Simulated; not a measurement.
# HF2K, revPBE: a self-consistent calculation at fixed positions

Program: an electronic-structure code (development build), plane waves with its own PAW datasets. The cell is a known structure type with other elements put in, at an estimated volume. It was generated, and needn't be a real material.

## Input

Lengths are in Å, energies in eV and positions fractional. Keys for the starting density, mixing and convergence are left out.

```yaml
crystal:
  lattice:
    - [1.907613, 3.30408, 0.0]
    - [-1.907613, 3.30408, 0.0]
    - [0.0, -2.202716, 5.033517]
  atoms:
    - { symbol: H, position: [0.5, 0.5, 0.5] }
    - { symbol: F, position: [0.4176, 0.4176, 0.2528] }
    - { symbol: F, position: [0.5824, 0.5824, 0.7472] }
    - { symbol: K, position: [0.0, 0.0, 0.0] }
kpoints:
  mp_grid: { grid: [6, 6, 4], shift: [0.5, 0.5, 0.5] }
magnetization:
  spin_polarized: false
scf:
  occupations: { method: fermi_dirac, width: 0.0863 }
  lower_state_search: "off"
hamiltonian:
  pseudopotentials: { kind: paw }
  xc: revpbe
basis:
  ecutwfc: 420
```

## Result

- Free energy: -3179.7527 eV per cell, -794.9382 eV per atom (its zero depends on the PAW datasets)
- Energy extrapolated to zero smearing: -3179.7527 eV per cell
- Valence electrons: 24
- k-points at the start of the run: 42
- Spin: not polarised

Electrons near each atom are the smooth valence density's integral over a sphere (radii in Å: H 0.66, F 0.96, K 1.40). The spheres may overlap, only waves up to 11 Å⁻¹ are summed, and the values aren't ionic charges.

| Atom | Electrons |
|---|---|
| H 1 | 0.68 |
| F 2 | 6.74 |
| F 3 | 6.74 |
| K 4 | 7.91 |

Long-wave Fourier components of the smooth valence density, as the integral over the cell of the density times exp(-iG·r), in electrons:

| h k l | d, Å | Re | Im |
|---|---|---|---|
| 0 0 1 | 5.034 | 6.11 | 0.00 |
| 1 1 -1 | 3.228 | -5.04 | 0.00 |
| 0 1 0 | 3.228 | -5.04 | 0.00 |
| 1 0 0 | 3.228 | -5.04 | 0.00 |
| 0 1 -1 | 3.027 | 11.3 | 0.00 |
| 1 0 -1 | 3.027 | 11.3 | 0.00 |
| 1 1 0 | 3.027 | 11.3 | 0.00 |
| 0 0 2 | 2.517 | -5.36 | 0.00 |
| 1 1 -2 | 2.486 | -0.16 | 0.00 |
| 0 1 1 | 2.486 | -0.16 | 0.00 |
| 1 0 1 | 2.486 | -0.16 | 0.00 |
| 0 1 -2 | 2.229 | 10.9 | 0.00 |
| 1 0 -2 | 2.229 | 10.9 | 0.00 |
| 1 1 1 | 2.229 | 10.9 | 0.00 |

This state isn't known to be the ground state.
